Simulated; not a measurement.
# Al8Lu4Ge8N, RPBE: a self-consistent calculation at fixed positions

Program: an electronic-structure code (development build), plane waves with its own PAW datasets. The cell is a crystal's, with a point defect. It was generated, and needn't be a real material.

## Input

Lengths are in Å, energies in eV and positions fractional. Keys for the starting density, mixing and convergence are left out.

```yaml
crystal:
  lattice:
    - [6.263286, 3.717219, 0.167891]
    - [-4.173099, 7.43024, 0.009411]
    - [4.304662, 0.084598, 6.916559]
  atoms:
    - { symbol: Al, position: [0.362947, 0.159779, 0.640093] }
    - { symbol: Al, position: [0.336835, 0.675434, 0.636048] }
    - { symbol: Al, position: [0.867048, 0.364972, 0.611265] }
    - { symbol: Al, position: [0.816464, 0.93271, 0.66584] }
    - { symbol: Al, position: [0.183544, 0.117123, 0.362227] }
    - { symbol: Al, position: [0.149102, 0.56712, 0.366494] }
    - { symbol: Al, position: [0.647684, 0.345609, 0.34754] }
    - { symbol: Al, position: [0.666248, 0.823599, 0.350512] }
    - { symbol: Lu, position: [0.975133, 0.014865, 0.024174] }
    - { symbol: Lu, position: [0.015777, 0.484718, 0.974885] }
    - { symbol: Lu, position: [0.484359, 0.229922, 0.991388] }
    - { symbol: Lu, position: [0.50413, 0.75274, 0.988652] }
    - { symbol: Ge, position: [0.061539, 0.276914, 0.234132] }
    - { symbol: Ge, position: [0.035419, 0.776664, 0.253352] }
    - { symbol: Ge, position: [0.561532, 0.065071, 0.264153] }
    - { symbol: Ge, position: [0.535594, 0.572629, 0.267552] }
    - { symbol: Ge, position: [0.426716, 0.437007, 0.74894] }
    - { symbol: Ge, position: [0.444294, 0.977507, 0.787796] }
    - { symbol: Ge, position: [0.974741, 0.190696, 0.710068] }
    - { symbol: Ge, position: [0.952579, 0.66323, 0.754887] }
    - { symbol: "N", position: [0.747591, 0.20292, 0.484178] }
kpoints:
  mp_grid: { grid: [3, 3, 3], shift: [0.0, 0.0, 0.5] }
magnetization:
  spin_polarized: false
scf:
  occupations: { method: fermi_dirac }
  lower_state_search: "off"
hamiltonian:
  pseudopotentials: { kind: paw }
  xc: rpbe
basis:
  ecutwfc: 420
```

## Result

- Free energy: -98093.7211 eV per cell, -4671.1296 eV per atom (its zero depends on the PAW datasets)
- Energy extrapolated to zero smearing: -98093.6082 eV per cell
- Valence electrons: 241
- k-points at the start of the run: 14
- Spin: not polarised

Electrons near each atom are the smooth valence density's integral over a sphere (radii in Å: Al 1.40, Lu 1.40, Ge 1.40, N 1.02). The spheres may overlap, only waves up to 11 Å⁻¹ are summed, and the values aren't ionic charges.

| Atom | Electrons |
|---|---|
| Al 1 | 2.22 |
| Al 2 | 2.04 |
| Al 3 | 2.58 |
| Al 4 | 2.02 |
| Al 5 | 2.30 |
| Al 6 | 2.08 |
| Al 7 | 2.21 |
| Al 8 | 2.11 |
| Lu 9 | 22.83 |
| Lu 10 | 22.88 |
| Lu 11 | 22.97 |
| Lu 12 | 22.74 |
| Ge 13 | 13.33 |
| Ge 14 | 13.08 |
| Ge 15 | 13.28 |
| Ge 16 | 13.22 |
| Ge 17 | 13.14 |
| Ge 18 | 13.35 |
| Ge 19 | 13.39 |
| Ge 20 | 13.09 |
| N 21 | 4.65 |

Long-wave Fourier components of the smooth valence density, as its integral over the cell times exp(-iG·r), in electrons:

| h k l | d, Å | Re | Im |
|---|---|---|---|
| 0 1 0 | 8.136 | 3.97 | -13.7 |
| 0 0 1 | 6.830 | 73.5 | 1.75 |
| 1 0 1 | 6.546 | 2.90 | -8.56 |
| 1 0 0 | 6.303 | 0.67 | -0.04 |
| 0 1 -1 | 6.217 | 0.44 | 10.6 |
| 1 1 0 | 5.447 | -9.00 | 5.54 |
| 1 -1 1 | 5.397 | 3.80 | -3.54 |
| 1 1 1 | 4.848 | -14.0 | -11.1 |
| 1 -1 0 | 4.621 | -3.73 | 11.8 |
| 0 1 1 | 4.602 | 6.78 | -4.28 |
| 0 2 0 | 4.068 | -5.70 | -22.8 |
| 0 2 -1 | 4.065 | 9.96 | -7.29 |
| 1 0 2 | 3.941 | -1.38 | -12.9 |
| 1 -1 2 | 3.931 | 1.88 | -8.25 |

This state isn't known to be the ground state.
